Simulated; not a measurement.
# SiBaF6, PBE: a self-consistent calculation at fixed positions

Program: an electronic-structure code (development build), plane waves with its own PAW datasets. The cell is a slab in vacuum. It was generated, and needn't be a real material.

## Input

Lengths are in Å, energies in eV and positions fractional. Keys for the starting density, mixing and convergence are left out.

```yaml
crystal:
  lattice:
    - [4.712283, 0.0, 0.0]
    - [0.275819, 7.192525, 0.0]
    - [0.0, 0.0, 13.114687]
  atoms:
    - { symbol: Si, position: [0.875687, 0.637637, 0.148772] }
    - { symbol: Ba, position: [0.410085, 0.144067, 0.16159] }
    - { symbol: F, position: [0.664922, 0.487399, 0.114855] }
    - { symbol: F, position: [0.070371, 0.671507, 0.037685] }
    - { symbol: F, position: [0.657692, 0.815374, 0.119034] }
    - { symbol: F, position: [0.150538, 0.822019, 0.189201] }
    - { symbol: F, position: [0.147151, 0.472094, 0.198666] }
    - { symbol: F, position: [0.85234, 0.164662, 0.036806] }
kpoints:
  mp_grid: { grid: [4, 3, 1], shift: [0.0, 0.0, 0.0] }
magnetization:
  spin_polarized: false
scf:
  occupations: { method: fermi_dirac }
  lower_state_search: "off"
hamiltonian:
  pseudopotentials: { kind: paw }
  xc: pbe
basis:
  ecutwfc: 420
```

## Result

- Free energy: -11441.8795 eV per cell, -1430.2349 eV per atom (its zero depends on the PAW datasets)
- Energy extrapolated to zero smearing: -11441.8790 eV per cell
- Valence electrons: 56
- k-points at the start of the run: 7
- Spin: not polarised

Electrons near each atom are the smooth valence density's integral over a sphere (radii in Å: Si 1.40, Ba 1.40, F 0.96). The spheres may overlap, only waves up to 11 Å⁻¹ are summed, and the values aren't ionic charges.

| Atom | Electrons |
|---|---|
| Si 1 | 6.43 |
| Ba 2 | 7.29 |
| F 3 | 6.81 |
| F 4 | 6.73 |
| F 5 | 6.77 |
| F 6 | 6.68 |
| F 7 | 6.70 |
| F 8 | 6.62 |

Long-wave Fourier components of the smooth valence density, as the integral over the cell of the density times exp(-iG·r), in electrons:

| h k l | d, Å | Re | Im |
|---|---|---|---|
| 0 0 1 | 13.115 | 35.9 | -36.0 |
| 0 1 0 | 7.192 | -4.49 | 6.83 |
| 0 0 2 | 6.557 | -0.64 | -37.5 |
| 0 1 1 | 6.306 | 2.83 | 7.74 |
| 0 1 -1 | 6.306 | -7.49 | 0.58 |
| 0 1 2 | 4.846 | 7.24 | 2.13 |
| 0 1 -2 | 4.846 | -4.55 | -4.54 |
| 1 0 0 | 4.709 | 7.14 | 1.03 |
| 1 0 1 | 4.432 | 1.73 | 4.22 |
| 1 0 -1 | 4.432 | 8.96 | 7.87 |
| 0 0 3 | 4.372 | -16.1 | -13.3 |
| 1 1 0 | 4.011 | -1.20 | 6.64 |
| 1 -1 0 | 3.872 | -7.45 | -4.43 |
| 1 1 1 | 3.835 | 5.30 | 7.51 |

This state isn't known to be the ground state.
